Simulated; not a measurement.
# Pt3PdHg2Se6, r2SCAN: a self-consistent calculation at fixed positions

Program: an electronic-structure code (development build), plane waves with its own PAW datasets. The cell is a crystal's, with a point defect. It was generated, and needn't be a real material.

## Input

Lengths are in Å, energies in eV and positions fractional. Keys for the starting density, mixing and convergence are left out.

```yaml
crystal:
  lattice:
    - [7.326948, -0.012166, 0.009368]
    - [-0.012166, 7.316633, 0.022641]
    - [0.006751, 0.016317, 5.288172]
  atoms:
    - { symbol: Pt, position: [0.004747, 0.011607, 0.994939] }
    - { symbol: Pt, position: [0.513062, 0.02268, 0.990262] }
    - { symbol: Pt, position: [0.007232, 0.505598, 0.995386] }
    - { symbol: Pd, position: [0.505119, 0.487738, 0.9909] }
    - { symbol: Hg, position: [0.336081, 0.656619, 0.374021] }
    - { symbol: Hg, position: [0.668543, 0.326536, 0.62556] }
    - { symbol: Se, position: [0.802307, 0.166266, 0.251875] }
    - { symbol: Se, position: [0.814042, 0.6397, 0.249959] }
    - { symbol: Se, position: [0.368523, 0.181016, 0.252953] }
    - { symbol: Se, position: [0.175599, 0.800371, 0.760685] }
    - { symbol: Se, position: [0.639155, 0.824, 0.765344] }
    - { symbol: Se, position: [0.175023, 0.345276, 0.750141] }
kpoints:
  mp_grid: { grid: [3, 3, 4], shift: [0.0, 0.5, 0.5] }
magnetization:
  spin_polarized: false
scf:
  occupations: { method: fermi_dirac, width: 0.0588 }
  lower_state_search: "off"
hamiltonian:
  pseudopotentials: { kind: paw }
  xc: r2scan
basis:
  ecutwfc: 500
```

## Result

- Free energy: -105114.8869 eV per cell, -8759.5739 eV per atom (its zero depends on the PAW datasets)
- Energy extrapolated to zero smearing: -105114.8403 eV per cell
- Valence electrons: 208
- k-points at the start of the run: 18
- Spin: not polarised

Electrons near each atom are the smooth valence density's integral over a sphere (radii in Å: Pt 1.40, Pd 1.40, Hg 1.40, Se 1.40). The spheres may overlap, only waves up to 11 Å⁻¹ are summed, and the values aren't ionic charges.

| Atom | Electrons |
|---|---|
| Pt 1 | 16.94 |
| Pt 2 | 17.53 |
| Pt 3 | 17.32 |
| Pd 4 | 17.11 |
| Hg 5 | 18.55 |
| Hg 6 | 18.62 |
| Se 7 | 15.12 |
| Se 8 | 15.13 |
| Se 9 | 15.36 |
| Se 10 | 15.03 |
| Se 11 | 15.32 |
| Se 12 | 15.23 |

Long-wave Fourier components of the smooth valence density, as its integral over the cell times exp(-iG·r), in electrons:

| h k l | d, Å | Re | Im |
|---|---|---|---|
| 1 0 0 | 7.327 | -14.0 | 2.62 |
| 0 1 0 | 7.316 | -11.8 | -4.95 |
| 0 0 1 | 5.288 | 38.8 | 2.59 |
| 1 -1 0 | 5.186 | -11.1 | -0.29 |
| 1 1 0 | 5.169 | 7.96 | 8.64 |
| 0 1 1 | 4.298 | 4.35 | -0.79 |
| 1 0 1 | 4.293 | 18.8 | 2.99 |
| 1 0 -1 | 4.283 | 1.70 | -1.88 |
| 0 1 -1 | 4.273 | 17.9 | -0.61 |
| 1 1 1 | 3.708 | -17.7 | 1.56 |
| 1 -1 -1 | 3.707 | 18.3 | -0.20 |
| 1 -1 1 | 3.698 | 2.18 | -2.93 |
| 1 1 -1 | 3.685 | -21.5 | 2.58 |
| 2 0 0 | 3.663 | 1.41 | -7.68 |

This state isn't known to be the ground state.
